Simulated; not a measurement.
# Yb2Se2, PBE: a self-consistent calculation at fixed positions

Program: an electronic-structure code (development build), plane waves with its own PAW datasets. The cell matches entry 1010894 of the Crystallography Open Database, at 1.000 times its volume per atom.

## Input

Lengths are in Å, energies in eV and positions fractional. Keys for the starting density, mixing and convergence are left out.

```yaml
crystal:
  lattice:
    - [2.93380644, 5.86761287, 2.93380644]
    - [2.93380644, 0.0, 2.93380644]
    - [-2.93380644, 0.0, 2.93380644]
  atoms:
    - { symbol: Yb, position: [0.0, 0.0, 0.0] }
    - { symbol: Yb, position: [0.5, 0.0, 0.5] }
    - { symbol: Se, position: [0.0, 0.5, 0.5] }
    - { symbol: Se, position: [0.5, 0.5, 0.0] }
kpoints:
  mp_grid: { grid: [3, 5, 4], shift: [0.5, 0.0, 0.0] }
magnetization:
  spin_polarized: true
scf:
  occupations: { method: gaussian, width: 0.0387 }
hamiltonian:
  pseudopotentials: { kind: paw }
  xc: pbe
basis:
  ecutwfc: 420
```

## Result

- Free energy: -38535.9163 eV per cell, -9633.9791 eV per atom (its zero depends on the PAW datasets)
- Energy extrapolated to zero smearing: -38535.9155 eV per cell
- Valence electrons: 80
- k-points at the start of the run: 24
- Spin: collinear, with every site's spin moment under 0.01 μB

Electrons near each atom are the smooth valence density's integral over a sphere (radii in Å: Yb 1.40, Se 1.40). The spheres may overlap, only waves up to 11 Å⁻¹ are summed, and the values aren't ionic charges.

| Atom | Electrons |
|---|---|
| Yb 1 | 22.09 |
| Yb 2 | 22.09 |
| Se 3 | 15.17 |
| Se 4 | 15.17 |

Long-wave Fourier components of the smooth valence density, as its integral over the cell times exp(-iG·r), in electrons:

| h k l | d, Å | Re | Im |
|---|---|---|---|
| 1 0 -1 | 3.388 | 11.6 | 0.00 |
| 0 1 0 | 3.388 | 11.6 | 0.00 |
| 2 1 0 | 3.388 | 11.6 | 0.00 |
| 1 0 1 | 3.388 | 11.6 | 0.00 |
| 1 1 1 | 2.934 | 54.1 | 0.00 |
| 1 1 -1 | 2.934 | 54.1 | 0.00 |
| 2 0 0 | 2.934 | 54.1 | 0.00 |
| 2 2 0 | 2.075 | 40.9 | 0.00 |
| 0 0 2 | 2.075 | 40.9 | 0.00 |
| 1 -1 -1 | 2.075 | 40.9 | 0.00 |
| 1 -1 1 | 2.075 | 40.9 | 0.00 |
| 3 1 -1 | 2.075 | 40.9 | 0.00 |
| 3 1 1 | 2.075 | 40.9 | 0.00 |
| 3 2 -1 | 1.769 | 7.15 | 0.00 |

This state isn't known to be the ground state.
